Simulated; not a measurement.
# H16S8, r2SCAN: a self-consistent calculation at fixed positions

Program: an electronic-structure code (development build), plane waves with its own PAW datasets. The cell is disordered. It was generated, and needn't be a real material.

## Input

Lengths are in Å, energies in eV and positions fractional. Keys for the starting density, mixing and convergence are left out.

```yaml
crystal:
  lattice:
    - [7.036429, 0.615018, -0.933695]
    - [-0.549182, 7.650147, 0.177091]
    - [-1.181738, -0.207605, 7.40999]
  atoms:
    - { symbol: H, position: [0.951403, 0.076728, 0.819735] }
    - { symbol: H, position: [0.396834, 0.263478, 0.91862] }
    - { symbol: H, position: [0.372562, 0.247505, 0.654537] }
    - { symbol: H, position: [0.610904, 0.665942, 0.193997] }
    - { symbol: H, position: [0.529385, 0.70024, 0.926107] }
    - { symbol: H, position: [0.774982, 0.904427, 0.607082] }
    - { symbol: H, position: [0.172582, 0.141211, 0.45571] }
    - { symbol: H, position: [0.921223, 0.006056, 0.449013] }
    - { symbol: H, position: [0.66336, 0.138928, 0.598959] }
    - { symbol: H, position: [0.027015, 0.199092, 0.630728] }
    - { symbol: H, position: [0.546445, 0.455801, 0.051353] }
    - { symbol: H, position: [0.107847, 0.929355, 0.020266] }
    - { symbol: H, position: [0.648554, 0.959471, 0.317361] }
    - { symbol: H, position: [0.041457, 0.061414, 0.211083] }
    - { symbol: H, position: [0.826653, 0.754617, 0.863288] }
    - { symbol: H, position: [0.964762, 0.271389, 0.006352] }
    - { symbol: S, position: [0.126287, 0.520646, 0.689102] }
    - { symbol: S, position: [0.250307, 0.928557, 0.741024] }
    - { symbol: S, position: [0.85237, 0.328171, 0.306347] }
    - { symbol: S, position: [0.684441, 0.443396, 0.762515] }
    - { symbol: S, position: [0.979416, 0.72526, 0.234429] }
    - { symbol: S, position: [0.386304, 0.33136, 0.300304] }
    - { symbol: S, position: [0.686217, 0.032592, 0.988433] }
    - { symbol: S, position: [0.449769, 0.736385, 0.453457] }
kpoints:
  mp_grid: { grid: [3, 3, 3], shift: [0.0, 0.0, 0.5] }
magnetization:
  spin_polarized: false
scf:
  occupations: { method: fermi_dirac }
  lower_state_search: "off"
hamiltonian:
  pseudopotentials: { kind: paw }
  xc: r2scan
basis:
  ecutwfc: 500
```

## Result

- Free energy: -7454.7104 eV per cell, -310.6129 eV per atom (its zero depends on the PAW datasets)
- Energy extrapolated to zero smearing: -7454.4401 eV per cell
- Valence electrons: 64
- k-points at the start of the run: 14
- Spin: not polarised

Electrons near each atom are the smooth valence density's integral over a sphere (radii in Å: H 0.66, S 1.32). The spheres may overlap, only waves up to 11 Å⁻¹ are summed, and the values aren't ionic charges.

| Atom | Electrons |
|---|---|
| H 1 | 0.39 |
| H 2 | 0.38 |
| H 3 | 0.38 |
| H 4 | 0.39 |
| H 5 | 0.38 |
| H 6 | 0.39 |
| H 7 | 0.39 |
| H 8 | 0.39 |
| H 9 | 0.38 |
| H 10 | 0.39 |
| H 11 | 0.38 |
| H 12 | 0.39 |
| H 13 | 0.37 |
| H 14 | 0.38 |
| H 15 | 0.38 |
| H 16 | 0.37 |
| S 17 | 4.71 |
| S 18 | 4.72 |
| S 19 | 4.71 |
| S 20 | 4.70 |
| S 21 | 4.70 |
| S 22 | 4.71 |
| S 23 | 4.72 |
| S 24 | 4.70 |

Long-wave Fourier components of the smooth valence density, as the integral over the cell of the density times exp(-iG·r), in electrons:

| h k l | d, Å | Re | Im |
|---|---|---|---|
| 0 1 0 | 7.671 | -2.02 | -0.99 |
| 0 0 1 | 7.190 | -3.42 | 0.36 |
| 1 0 0 | 6.824 | 0.08 | 2.49 |
| 1 0 -1 | 5.861 | -3.09 | 8.13 |
| 0 1 1 | 5.273 | 3.31 | -0.12 |
| 0 1 -1 | 5.219 | 5.66 | -2.12 |
| 1 1 0 | 5.136 | 3.99 | 0.51 |
| 1 -1 0 | 5.061 | -2.76 | -0.85 |
| 1 1 -1 | 4.667 | -5.26 | 3.59 |
| 1 -1 -1 | 4.648 | -0.63 | 1.02 |
| 1 0 1 | 4.363 | 3.80 | 4.77 |
| 0 2 0 | 3.835 | -0.02 | 5.31 |
| 1 1 1 | 3.818 | 3.73 | 5.05 |
| 1 -1 1 | 3.767 | 2.25 | -5.89 |

This state isn't known to be the ground state.
